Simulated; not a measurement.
# LaS, revPBE: a self-consistent calculation at fixed positions

Program: an electronic-structure code (development build), plane waves with its own PAW datasets. The cell matches entry 9008660 of the Crystallography Open Database, at 0.994 times its volume per atom.

## Input

Lengths are in Å, energies in eV and positions fractional. Keys for the starting density, mixing and convergence are left out.

```yaml
crystal:
  lattice:
    - [0.0, 2.91525596, 2.91525596]
    - [2.91525596, 0.0, 2.91525596]
    - [2.91525596, 2.91525596, 0.0]
  atoms:
    - { symbol: La, position: [0.0, 0.0, 0.0] }
    - { symbol: S, position: [0.5, 0.5, 0.5] }
kpoints:
  mp_grid: { grid: [5, 5, 5], shift: [0.0, 0.0, 0.0] }
magnetization:
  spin_polarized: false
scf:
  occupations: { method: fermi_dirac }
  lower_state_search: "off"
hamiltonian:
  pseudopotentials: { kind: paw }
  xc: revpbe
basis:
  ecutwfc: 420
```

## Result

- Free energy: -7165.7981 eV per cell, -3582.8991 eV per atom (its zero depends on the PAW datasets)
- Energy extrapolated to zero smearing: -7165.7801 eV per cell
- Valence electrons: 17
- k-points at the start of the run: 10
- Spin: not polarised

Electrons near each atom are the smooth valence density's integral over a sphere (radii in Å: La 1.40, S 1.32). The spheres may overlap, only waves up to 11 Å⁻¹ are summed, and the values aren't ionic charges.

| Atom | Electrons |
|---|---|
| La 1 | 8.27 |
| S 2 | 5.47 |

Long-wave Fourier components of the smooth valence density, as its integral over the cell times exp(-iG·r), in electrons:

| h k l | d, Å | Re | Im |
|---|---|---|---|
| 0 0 1 | 3.366 | 1.62 | 0.00 |
| 0 1 0 | 3.366 | 1.62 | 0.00 |
| 1 0 0 | 3.366 | 1.62 | 0.00 |
| 1 1 1 | 3.366 | 1.62 | 0.00 |
| 0 1 1 | 2.915 | 6.34 | 0.00 |
| 1 0 1 | 2.915 | 6.34 | 0.00 |
| 1 1 0 | 2.915 | 6.34 | 0.00 |
| 0 1 -1 | 2.061 | 2.51 | 0.00 |
| 1 0 -1 | 2.061 | 2.51 | 0.00 |
| 1 1 2 | 2.061 | 2.51 | 0.00 |
| 1 2 1 | 2.061 | 2.51 | 0.00 |
| 1 -1 0 | 2.061 | 2.51 | 0.00 |
| 2 1 1 | 2.061 | 2.51 | 0.00 |
| 0 1 2 | 1.758 | 0.46 | 0.00 |

This state isn't known to be the ground state.
